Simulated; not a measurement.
# Cu2O2, r2SCAN: a self-consistent calculation at fixed positions

Program: an electronic-structure code (development build), plane waves with its own PAW datasets. The cell is strained, with displaced atoms. It was generated, and needn't be a real material.

## Input

Lengths are in Å, energies in eV and positions fractional. Keys for the starting density, mixing and convergence are left out.

```yaml
crystal:
  lattice:
    - [2.356409, 1.728837, 0.002095]
    - [2.359431, -1.732952, 0.016518]
    - [0.835886, 0.020485, -5.096307]
  atoms:
    - { symbol: Cu, position: [0.499995, 0.005626, 0.993911] }
    - { symbol: Cu, position: [0.005203, 0.497184, 0.495805] }
    - { symbol: O, position: [0.415896, 0.581948, 0.755953] }
    - { symbol: O, position: [0.576183, 0.415657, 0.25028] }
kpoints:
  mp_grid: { grid: [6, 6, 4], shift: [0.5, 0.5, 0.5] }
magnetization:
  spin_polarized: false
scf:
  occupations: { method: fermi_dirac, width: 0.069 }
  lower_state_search: "off"
hamiltonian:
  pseudopotentials: { kind: paw }
  xc: r2scan
basis:
  ecutwfc: 500
```

## Result

- Free energy: -14397.1400 eV per cell, -3599.2850 eV per atom (its zero depends on the PAW datasets)
- Energy extrapolated to zero smearing: -14397.1225 eV per cell
- Valence electrons: 50
- k-points at the start of the run: 72
- Spin: not polarised

Electrons near each atom are the smooth valence density's integral over a sphere (radii in Å: Cu 1.40, O 0.95). The spheres may overlap, only waves up to 11 Å⁻¹ are summed, and the values aren't ionic charges.

| Atom | Electrons |
|---|---|
| Cu 1 | 18.99 |
| Cu 2 | 18.91 |
| O 3 | 5.68 |
| O 4 | 5.67 |

Long-wave Fourier components of the smooth valence density, as its integral over the cell times exp(-iG·r), in electrons:

| h k l | d, Å | Re | Im |
|---|---|---|---|
| 0 0 1 | 5.099 | 0.18 | 0.20 |
| 0 1 0 | 2.782 | -7.28 | -0.80 |
| 1 0 0 | 2.774 | -7.33 | -0.64 |
| 0 0 2 | 2.550 | 18.8 | 2.05 |
| 1 0 1 | 2.547 | -23.0 | -0.41 |
| 0 1 1 | 2.538 | 22.6 | 0.67 |
| 0 1 -1 | 2.357 | 29.1 | -0.96 |
| 1 0 -1 | 2.340 | -29.0 | 1.08 |
| 1 1 0 | 2.328 | -18.1 | 0.88 |
| 1 1 1 | 2.257 | 0.26 | 0.11 |
| 1 1 -1 | 2.002 | 0.02 | 0.37 |
| 1 0 2 | 1.979 | 5.32 | -0.72 |
| 0 1 2 | 1.968 | 5.00 | -0.49 |
| 1 1 2 | 1.873 | -27.1 | -0.82 |

This state isn't known to be the ground state.
